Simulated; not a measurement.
# AlAs, a composed functional: a self-consistent calculation at fixed positions

Program: an electronic-structure code (development build), plane waves with its own PAW datasets. The cell is a known structure type with other elements put in, at an estimated volume. It was generated, and needn't be a real material.

## Input

Lengths are in Å, energies in eV and positions fractional. Keys for the starting density, mixing and convergence are left out.

```yaml
crystal:
  lattice:
    - [0.0, 2.868648, 2.868648]
    - [2.868648, 0.0, 2.868648]
    - [2.868648, 2.868648, 0.0]
  atoms:
    - { symbol: Al, position: [0.0, 0.0, 0.0] }
    - { symbol: As, position: [0.25, 0.25, 0.25] }
kpoints:
  mp_grid: { grid: [3, 3, 3], shift: [0, 0, 0] }
magnetization:
  spin_polarized: false
scf:
  occupations: { method: fermi_dirac }
hamiltonian:
  pseudopotentials: { kind: paw }
  xc:
    exchange: pbe
    correlation: pbe
    exx: { coeff: 0.128, omega: 0.237 }
basis:
  ecutwfc: 420
```

## Result

The hybrid ran on the mesh above. Its free energy and density were then corrected to a 5×5×5 mesh, by adding the change that a PBE run showed between the two meshes.

- Free energy: -5395.4532 eV per cell, -2697.7266 eV per atom (its zero depends on the PAW datasets)
- Valence electrons: 18
- k-points at the start of the run: 4
- Spin: not polarised

Electrons near each atom are the smooth valence density's integral over a sphere (radii in Å: Al 1.40, As 1.40). The spheres may overlap, only waves up to 11 Å⁻¹ are summed, and the values aren't ionic charges.

| Atom | Electrons |
|---|---|
| Al 1 | 2.12 |
| As 2 | 14.29 |

Long-wave Fourier components of the smooth valence density, as its integral over the cell times exp(-iG·r), in electrons:

| h k l | d, Å | Re | Im |
|---|---|---|---|
| 0 0 1 | 3.312 | 0.68 | -10.8 |
| 0 1 0 | 3.312 | 0.68 | -10.8 |
| 1 0 0 | 3.312 | 0.68 | -10.8 |
| 1 1 1 | 3.312 | 0.68 | 10.8 |
| 0 1 1 | 2.869 | -9.41 | 0.00 |
| 1 0 1 | 2.869 | -9.41 | 0.00 |
| 1 1 0 | 2.869 | -9.41 | 0.00 |
| 0 1 -1 | 2.028 | 7.12 | 0.00 |
| 1 0 -1 | 2.028 | 7.12 | 0.00 |
| 1 1 2 | 2.028 | 7.12 | 0.00 |
| 1 2 1 | 2.028 | 7.12 | 0.00 |
| 1 -1 0 | 2.028 | 7.12 | 0.00 |
| 2 1 1 | 2.028 | 7.12 | 0.00 |
| 0 1 2 | 1.730 | -0.20 | 6.00 |

This state isn't known to be the ground state.
